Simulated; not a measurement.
# Yb4Sn2, PBE: a self-consistent calculation at fixed positions

Program: an electronic-structure code (development build), plane waves with its own PAW datasets. The cell matches entry 1527908 of the Crystallography Open Database, at 0.982 times its volume per atom.

## Input

Lengths are in Å, energies in eV and positions fractional. Keys for the starting density, mixing and convergence are left out.

```yaml
crystal:
  lattice:
    - [5.33798961, 0.0, 0.0]
    - [-2.66899481, 4.62283218, 0.0]
    - [0.0, 0.0, 7.01959051]
  atoms:
    - { symbol: Yb, position: [0.0, 0.0, 0.0] }
    - { symbol: Yb, position: [0.0, 0.0, 0.5] }
    - { symbol: Yb, position: [0.3333, 0.6667, 0.75] }
    - { symbol: Yb, position: [0.6666, 0.3333, 0.25] }
    - { symbol: Sn, position: [0.3333, 0.6667, 0.25] }
    - { symbol: Sn, position: [0.6666, 0.3333, 0.75] }
kpoints:
  mp_grid: { grid: [4, 4, 3], shift: [0.0, 0.0, 0.0] }
magnetization:
  spin_polarized: true
scf:
  occupations: { method: fermi_dirac, width: 0.0247 }
hamiltonian:
  pseudopotentials: { kind: paw }
  xc: pbe
basis:
  ecutwfc: 420
```

## Result

- Free energy: -67232.0633 eV per cell, -11205.3439 eV per atom (its zero depends on the PAW datasets)
- Energy extrapolated to zero smearing: -67232.0579 eV per cell
- Valence electrons: 124
- k-points at the start of the run: 14
- Spin: collinear, with every site's spin moment under 0.01 μB

Electrons near each atom are the smooth valence density's integral over a sphere (radii in Å: Yb 1.40, Sn 1.40). The spheres may overlap, only waves up to 11 Å⁻¹ are summed, and the values aren't ionic charges.

| Atom | Electrons |
|---|---|
| Yb 1 | 22.01 |
| Yb 2 | 22.01 |
| Yb 3 | 22.07 |
| Yb 4 | 22.07 |
| Sn 5 | 12.33 |
| Sn 6 | 12.33 |

Long-wave Fourier components of the smooth valence density, as its integral over the cell times exp(-iG·r), in electrons:

| h k l | d, Å | Re | Im |
|---|---|---|---|
| 1 0 0 | 4.623 | 8.97 | -0.01 |
| 1 -1 0 | 4.623 | 8.97 | -0.01 |
| 0 1 0 | 4.623 | 8.99 | 0.00 |
| 1 0 1 | 3.861 | 15.1 | 0.00 |
| 1 0 -1 | 3.861 | -15.1 | 0.00 |
| 1 -1 1 | 3.861 | -15.1 | 0.00 |
| 1 -1 -1 | 3.861 | 15.1 | 0.00 |
| 0 1 1 | 3.861 | -15.1 | 0.00 |
| 0 1 -1 | 3.861 | 15.1 | 0.00 |
| 0 0 2 | 3.510 | -18.7 | 0.00 |
| 1 0 2 | 2.795 | 54.8 | 0.01 |
| 1 0 -2 | 2.795 | 54.8 | 0.01 |
| 1 -1 2 | 2.795 | 54.8 | 0.01 |
| 1 -1 -2 | 2.795 | 54.8 | 0.01 |

This state isn't known to be the ground state.
